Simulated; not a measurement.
# Sn2, PBE: a self-consistent calculation at fixed positions

Program: an electronic-structure code (development build), plane waves with its own PAW datasets. The system is an isolated atom, molecule or cluster in a periodic box.

## Input

Lengths are in Å, energies in eV and positions fractional. Keys for the starting density, mixing and convergence are left out.

```yaml
crystal:
  lattice:
    - [5.478848, 0.0, 0.0]
    - [0.0, 8.915847, 0.0]
    - [0.0, 0.0, 9.741111]
  atoms:
    - { symbol: Sn, position: [0.835073, 0.174133, 0.06073] }
    - { symbol: Sn, position: [0.865605, 0.389522, 0.908096] }
kpoints:
  mp_grid: { grid: [1, 1, 1], shift: [0.0, 0.0, 0.0] }
magnetization:
  spin_polarized: false
scf:
  occupations: { method: fermi_dirac }
  lower_state_search: "off"
hamiltonian:
  pseudopotentials: { kind: paw }
  xc: pbe
basis:
  ecutwfc: 420
```

## Result

- Free energy: -12043.9843 eV per cell, -6021.9921 eV per atom (its zero depends on the PAW datasets)
- Energy extrapolated to zero smearing: -12043.8203 eV per cell
- Valence electrons: 28
- k-points at the start of the run: 1
- Spin: not polarised

Electrons near each atom are the smooth valence density's integral over a sphere (radii in Å: Sn 1.40). The spheres may overlap, only waves up to 11 Å⁻¹ are summed, and the values aren't ionic charges.

| Atom | Electrons |
|---|---|
| Sn 1 | 12.23 |
| Sn 2 | 12.23 |

Long-wave Fourier components of the smooth valence density, as its integral over the cell times exp(-iG·r), in electrons:

| h k l | d, Å | Re | Im |
|---|---|---|---|
| 0 0 1 | 9.741 | 23.1 | 2.27 |
| 0 1 0 | 8.916 | -3.99 | -19.7 |
| 0 1 1 | 6.577 | -2.42 | -23.6 |
| 0 1 -1 | 6.577 | -2.88 | -9.37 |
| 1 0 0 | 5.479 | 13.7 | 18.7 |
| 0 0 2 | 4.871 | 12.3 | 2.43 |
| 1 0 1 | 4.775 | 10.4 | 17.6 |
| 1 0 -1 | 4.775 | 12.3 | 13.8 |
| 1 1 0 | 4.668 | 10.5 | -11.5 |
| 1 -1 0 | 4.668 | -16.6 | 7.60 |
| 0 2 0 | 4.458 | -4.16 | 1.76 |
| 0 1 2 | 4.274 | -0.08 | -19.7 |
| 0 1 -2 | 4.274 | 0.48 | 1.16 |
| 1 1 1 | 4.210 | 14.7 | -13.2 |

This state isn't known to be the ground state.
